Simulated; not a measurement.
# Rb4Sn2Sb4, r2SCAN: a self-consistent calculation at fixed positions

Program: an electronic-structure code (development build), plane waves with its own PAW datasets. The cell is a known structure type with other elements put in, then strained and with its atoms displaced. It was generated, and needn't be a real material.

## Input

Lengths are in Å, energies in eV and positions fractional. Keys for the starting density, mixing and convergence are left out.

```yaml
crystal:
  lattice:
    - [0.012445, 0.006576, 7.194748]
    - [7.244137, -3.844803, 3.606369]
    - [7.235568, 3.85207, -3.581318]
  atoms:
    - { symbol: Rb, position: [0.34572, 0.003994, 0.701354] }
    - { symbol: Rb, position: [0.642903, 0.98443, 0.275665] }
    - { symbol: Rb, position: [0.170488, 0.684298, 0.018106] }
    - { symbol: Rb, position: [0.830148, 0.312501, 0.992098] }
    - { symbol: Sn, position: [0.248087, 0.491208, 0.512518] }
    - { symbol: Sn, position: [0.779978, 0.485697, 0.515119] }
    - { symbol: Sb, position: [0.345162, 0.766859, 0.420907] }
    - { symbol: Sb, position: [0.691259, 0.20899, 0.600184] }
    - { symbol: Sb, position: [0.213752, 0.381533, 0.80591] }
    - { symbol: Sb, position: [0.815039, 0.577627, 0.208741] }
kpoints:
  mp_grid: { grid: [4, 3, 3], shift: [0.5, 0.0, 0.0] }
magnetization:
  spin_polarized: false
scf:
  occupations: { method: fermi_dirac }
  lower_state_search: "off"
hamiltonian:
  pseudopotentials: { kind: paw }
  xc: r2scan
basis:
  ecutwfc: 500
```

## Result

- Free energy: -51189.6431 eV per cell, -5118.9643 eV per atom (its zero depends on the PAW datasets)
- Energy extrapolated to zero smearing: -51189.6399 eV per cell
- Valence electrons: 124
- k-points at the start of the run: 18
- Spin: not polarised

Electrons near each atom are the smooth valence density's integral over a sphere (radii in Å: Rb 1.40, Sn 1.40, Sb 1.40). The spheres may overlap, only waves up to 11 Å⁻¹ are summed, and the values aren't ionic charges.

| Atom | Electrons |
|---|---|
| Rb 1 | 7.47 |
| Rb 2 | 7.47 |
| Rb 3 | 7.46 |
| Rb 4 | 7.47 |
| Sn 5 | 12.38 |
| Sn 6 | 12.42 |
| Sb 7 | 13.24 |
| Sb 8 | 13.22 |
| Sb 9 | 13.31 |
| Sb 10 | 13.23 |

Long-wave Fourier components of the smooth valence density, as its integral over the cell times exp(-iG·r), in electrons:

| h k l | d, Å | Re | Im |
|---|---|---|---|
| 0 1 1 | 7.240 | 36.1 | 0.29 |
| 0 0 1 | 6.804 | -27.8 | 2.53 |
| 0 1 0 | 6.798 | -32.4 | -3.73 |
| 1 1 0 | 6.452 | -2.77 | -2.19 |
| 1 0 -1 | 6.434 | -2.08 | 0.44 |
| 1 0 0 | 5.263 | -3.00 | 0.12 |
| 1 1 -1 | 5.253 | 0.83 | 0.86 |
| 1 1 1 | 4.263 | -20.8 | 3.66 |
| 1 2 0 | 4.256 | 21.5 | 3.36 |
| 1 -1 -1 | 4.250 | 19.8 | -5.53 |
| 1 0 -2 | 4.248 | -21.6 | -0.98 |
| 0 1 2 | 4.092 | -28.4 | 2.13 |
| 0 2 1 | 4.088 | -25.2 | -3.04 |
| 1 2 1 | 4.015 | -1.65 | 2.93 |

This state isn't known to be the ground state.
